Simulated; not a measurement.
# Ta3F6S, RPBE: a self-consistent calculation at fixed positions

Program: an electronic-structure code (development build), plane waves with its own PAW datasets. The cell is a crystal's, with a point defect. It was generated, and needn't be a real material.

## Input

Lengths are in Å, energies in eV and positions fractional. Keys for the starting density, mixing and convergence are left out.

```yaml
crystal:
  lattice:
    - [2.854236, 4.908632, -0.010065]
    - [-2.846069, 4.903917, 0.004646]
    - [-0.016152, -0.003435, 6.25972]
  atoms:
    - { symbol: Ta, position: [0.501571, 0.492889, 0.99979] }
    - { symbol: Ta, position: [0.494117, 0.003631, 0.328541] }
    - { symbol: Ta, position: [0.996887, 0.501434, 0.664054] }
    - { symbol: F, position: [0.206848, 0.217756, 0.4982] }
    - { symbol: F, position: [0.793719, 0.418806, 0.842183] }
    - { symbol: F, position: [0.579086, 0.209723, 0.168582] }
    - { symbol: F, position: [0.794402, 0.783916, 0.496498] }
    - { symbol: F, position: [0.207738, 0.585856, 0.837309] }
    - { symbol: F, position: [0.416272, 0.796545, 0.171834] }
    - { symbol: S, position: [0.915727, 0.938217, 0.959401] }
kpoints:
  mp_grid: { grid: [4, 4, 3], shift: [0.5, 0.0, 0.0] }
magnetization:
  spin_polarized: false
scf:
  occupations: { method: fermi_dirac }
  lower_state_search: "off"
hamiltonian:
  pseudopotentials: { kind: paw }
  xc: rpbe
total_charge: -2
basis:
  ecutwfc: 420
```

## Result

- Free energy: -35563.5831 eV per cell, -3556.3583 eV per atom (its zero depends on the PAW datasets)
- Energy extrapolated to zero smearing: -35563.4228 eV per cell
- Valence electrons: 89
- k-points at the start of the run: 24
- Spin: not polarised

Electrons near each atom are the smooth valence density's integral over a sphere (radii in Å: Ta 1.40, F 0.96, S 1.32). The spheres may overlap, only waves up to 11 Å⁻¹ are summed, and the values aren't ionic charges.

| Atom | Electrons |
|---|---|
| Ta 1 | 12.96 |
| Ta 2 | 13.11 |
| Ta 3 | 13.00 |
| F 4 | 7.02 |
| F 5 | 7.02 |
| F 6 | 7.09 |
| F 7 | 7.01 |
| F 8 | 7.06 |
| F 9 | 7.02 |
| S 10 | 5.53 |

Long-wave Fourier components of the smooth valence density, as its integral over the cell times exp(-iG·r), in electrons:

| h k l | d, Å | Re | Im |
|---|---|---|---|
| 0 0 1 | 6.260 | 5.25 | 0.45 |
| 1 0 0 | 4.933 | -10.0 | 2.07 |
| 0 1 0 | 4.925 | -10.4 | 1.18 |
| 1 1 0 | 4.906 | -11.9 | 3.72 |
| 1 0 -1 | 3.884 | -10.9 | -24.8 |
| 0 1 1 | 3.878 | -11.6 | -24.2 |
| 1 0 1 | 3.865 | -12.8 | 29.0 |
| 1 1 -1 | 3.864 | 33.0 | 2.10 |
| 0 1 -1 | 3.864 | -10.1 | 25.9 |
| 1 1 1 | 3.859 | 31.2 | 4.23 |
| 0 0 2 | 3.130 | 2.69 | 2.04 |
| 1 -1 0 | 2.850 | -8.08 | -0.92 |
| 2 1 0 | 2.839 | -9.83 | 2.19 |
| 1 2 0 | 2.835 | -9.15 | 2.00 |

This state isn't known to be the ground state.
